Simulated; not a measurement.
# Dy2O2Br2, LDA +U: a self-consistent calculation at fixed positions

Program: an electronic-structure code (development build), plane waves with its own PAW datasets. The cell is a known structure type with other elements put in, at an estimated volume. It was generated, and needn't be a real material.

## Input

Lengths are in Å, energies in eV and positions fractional. Keys for the starting density, mixing and convergence are left out.

```yaml
crystal:
  lattice:
    - [4.106655, 0.0, 0.0]
    - [0.0, 4.106655, 0.0]
    - [0.0, 0.0, 7.290922]
  atoms:
    - { symbol: Dy, position: [0.0, 0.5, 0.164], spin: 5, spin_axis: [0.0, 0.0, 1.0] }
    - { symbol: Dy, position: [0.5, 0.0, 0.836], spin: -5, spin_axis: [0.0, 0.0, 1.0] }
    - { symbol: O, position: [0.0, 0.0, 0.0] }
    - { symbol: O, position: [0.5, 0.5, 0.0] }
    - { symbol: Br, position: [0.0, 0.5, 0.635] }
    - { symbol: Br, position: [0.5, 0.0, 0.365] }
kpoints:
  mp_grid: { grid: [5, 5, 3], shift: [0.0, 0.0, 0.0] }
magnetization:
  noncollinear: true
  spin_orbit: false
scf:
  occupations: { method: fermi_dirac, width: 0.0365 }
hamiltonian:
  pseudopotentials: { kind: paw }
  xc: lda
  hubbard:
    projectors: all-electron-ortho-atomic
    sites: [{ species: Dy, l: f, u_eff: 5.24 }]
basis:
  ecutwfc: 420
```

## Result

- Free energy: -27289.1718 eV per cell, -4548.1953 eV per atom (its zero depends on the PAW datasets)
- Energy extrapolated to zero smearing: -27289.1718 eV per cell
- Valence electrons: 66
- k-points at the start of the run: 13
- Spin: spinor wavefunctions
- Total spin moment of the cell: about (0.0, 0.0, 0.0) μB

Electrons near each atom are the smooth valence density's integral over a sphere (radii in Å: Dy 1.40, O 0.95, Br 1.40). The spheres may overlap, only waves up to 11 Å⁻¹ are summed, and the values aren't ionic charges. The spin moments are the program's own, under a smooth weight round each atom that overlaps its neighbours', so an atom can show some of a neighbour's spin and they needn't add up to the total.

| Atom | Electrons | Spin moment (x, y, z), μB |
|---|---|---|
| Dy 1 | 17.61 | 0.00, 0.00, 4.82 |
| Dy 2 | 17.61 | 0.00, 0.00, -4.82 |
| O 3 | 5.62 | 0.00, 0.00, 0.00 |
| O 4 | 5.62 | 0.00, 0.00, 0.00 |
| Br 5 | 6.08 | 0.00, 0.00, 0.00 |
| Br 6 | 6.08 | 0.00, 0.00, 0.00 |

Eigenvalues of the Hubbard occupation matrices (spin and orbital together):

- Dy 1 4f: 0.01 0.01 0.01 0.01 0.02 1.00 1.00 1.00 1.00 1.00 1.00 1.00 1.00 1.00
- Dy 2 4f: 0.01 0.01 0.01 0.01 0.02 1.00 1.00 1.00 1.00 1.00 1.00 1.00 1.00 1.00

Long-wave Fourier components of the smooth valence density, as its integral over the cell times exp(-iG·r), in electrons:

| h k l | d, Å | Re | Im |
|---|---|---|---|
| 0 0 1 | 7.291 | 22.1 | 0.00 |
| 0 0 2 | 3.646 | -4.04 | 0.00 |
| 0 1 1 | 3.578 | 0.00 | 18.2 |
| 0 1 -1 | 3.578 | 0.00 | -18.2 |
| 1 0 1 | 3.578 | 0.00 | -18.2 |
| 1 0 -1 | 3.578 | 0.00 | 18.2 |
| 1 1 0 | 2.904 | -20.8 | 0.00 |
| 1 -1 0 | 2.904 | -20.8 | 0.00 |
| 0 1 2 | 2.726 | 0.00 | 25.2 |
| 0 1 -2 | 2.726 | 0.00 | -25.2 |
| 1 0 2 | 2.726 | 0.00 | -25.2 |
| 1 0 -2 | 2.726 | 0.00 | 25.2 |
| 1 1 1 | 2.698 | -0.42 | 0.00 |
| 1 1 -1 | 2.698 | -0.42 | 0.00 |

This state isn't known to be the ground state. An open f shell has many self-consistent states, and a run often ends in a higher one.
